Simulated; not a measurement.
# TiPd3O, PBE +U with spin-orbit coupling: a self-consistent calculation at fixed positions

Program: an electronic-structure code (development build), plane waves with its own PAW datasets. The cell is a known structure type with other elements put in, at an estimated volume. It was generated, and needn't be a real material.

## Input

Lengths are in Å, energies in eV and positions fractional. Keys for the starting density, mixing and convergence are left out.

```yaml
crystal:
  lattice:
    - [4.06777, 0.0, 0.0]
    - [0.0, 4.06777, 0.0]
    - [0.0, 0.0, 4.06777]
  atoms:
    - { symbol: Ti, position: [0.5, 0.5, 0.5], spin: 1, spin_axis: [-0.55829, -0.55267, 0.61876] }
    - { symbol: Pd, position: [0.5, 0.0, 0.0], spin: 1, spin_axis: [-0.55829, -0.55267, 0.61876] }
    - { symbol: Pd, position: [0.0, 0.5, 0.0], spin: 1, spin_axis: [-0.55829, -0.55267, 0.61876] }
    - { symbol: Pd, position: [0.0, 0.0, 0.5], spin: 1, spin_axis: [-0.55829, -0.55267, 0.61876] }
    - { symbol: O, position: [0.0, 0.0, 0.0] }
kpoints:
  mp_grid: { grid: [5, 5, 5], shift: [0.5, 0.5, 0.5] }
magnetization:
  noncollinear: true
  spin_orbit: true
scf:
  occupations: { method: fermi_dirac }
hamiltonian:
  pseudopotentials: { kind: paw_fr }
  xc: pbe
  hubbard:
    projectors: all-electron-ortho-atomic
    sites:
      - { species: Pd, l: d, u_eff: 2.58 }
      - { species: Ti, l: d, u_eff: 1.28 }
basis:
  ecutwfc: 420
```

## Result

- Free energy: -23985.9900 eV per cell, -4797.1980 eV per atom (its zero depends on the PAW datasets)
- Energy extrapolated to zero smearing: -23985.9578 eV per cell
- Valence electrons: 72
- k-points at the start of the run: 63
- Spin: spinor wavefunctions
- Total spin moment of the cell: about (-0.8, -0.8, 1.4) μB

Electrons near each atom are the smooth valence density's integral over a sphere (radii in Å: Ti 1.40, Pd 1.40, O 0.95). The spheres may overlap, only waves up to 11 Å⁻¹ are summed, and the values aren't ionic charges. The spin moments are the program's own, under a smooth weight round each atom that overlaps its neighbours', so an atom can show some of a neighbour's spin and they needn't add up to the total.

| Atom | Electrons | Spin moment (x, y, z), μB |
|---|---|---|
| Ti 1 | 10.71 | -0.53, -0.53, 1.00 |
| Pd 2 | 17.68 | -0.01, -0.01, 0.03 |
| Pd 3 | 17.68 | -0.01, -0.01, 0.03 |
| Pd 4 | 17.68 | -0.01, -0.01, 0.03 |
| O 5 | 5.81 | -0.01, -0.01, 0.02 |

Eigenvalues of the Hubbard occupation matrices (spin and orbital together):

- Ti 1 3d: 0.09 0.09 0.10 0.11 0.11 0.15 0.15 0.29 0.82 0.82
- Pd 2 4d: 0.77 0.77 0.95 0.96 0.97 0.97 0.98 0.98 0.98 0.99
- Pd 3 4d: 0.77 0.77 0.95 0.96 0.97 0.97 0.98 0.98 0.98 0.99
- Pd 4 4d: 0.77 0.77 0.95 0.96 0.96 0.97 0.98 0.98 0.98 0.99

Long-wave Fourier components of the smooth valence density, as its integral over the cell times exp(-iG·r), in electrons:

| h k l | d, Å | Re | Im |
|---|---|---|---|
| 0 0 1 | 4.068 | 10.2 | 0.00 |
| 0 1 0 | 4.068 | 10.2 | 0.00 |
| 1 0 0 | 4.068 | 10.2 | 0.00 |
| 0 1 1 | 2.876 | -0.16 | 0.00 |
| 0 1 -1 | 2.876 | -0.19 | 0.00 |
| 1 0 1 | 2.876 | -0.16 | 0.00 |
| 1 0 -1 | 2.876 | -0.19 | 0.00 |
| 1 1 0 | 2.876 | -0.16 | 0.00 |
| 1 -1 0 | 2.876 | -0.19 | 0.00 |
| 1 1 1 | 2.349 | -29.8 | 0.00 |
| 1 1 -1 | 2.349 | -29.9 | 0.00 |
| 1 -1 1 | 2.349 | -29.9 | 0.00 |
| 1 -1 -1 | 2.349 | -29.9 | 0.00 |
| 0 0 2 | 2.034 | 30.9 | 0.00 |

This state isn't known to be the ground state.
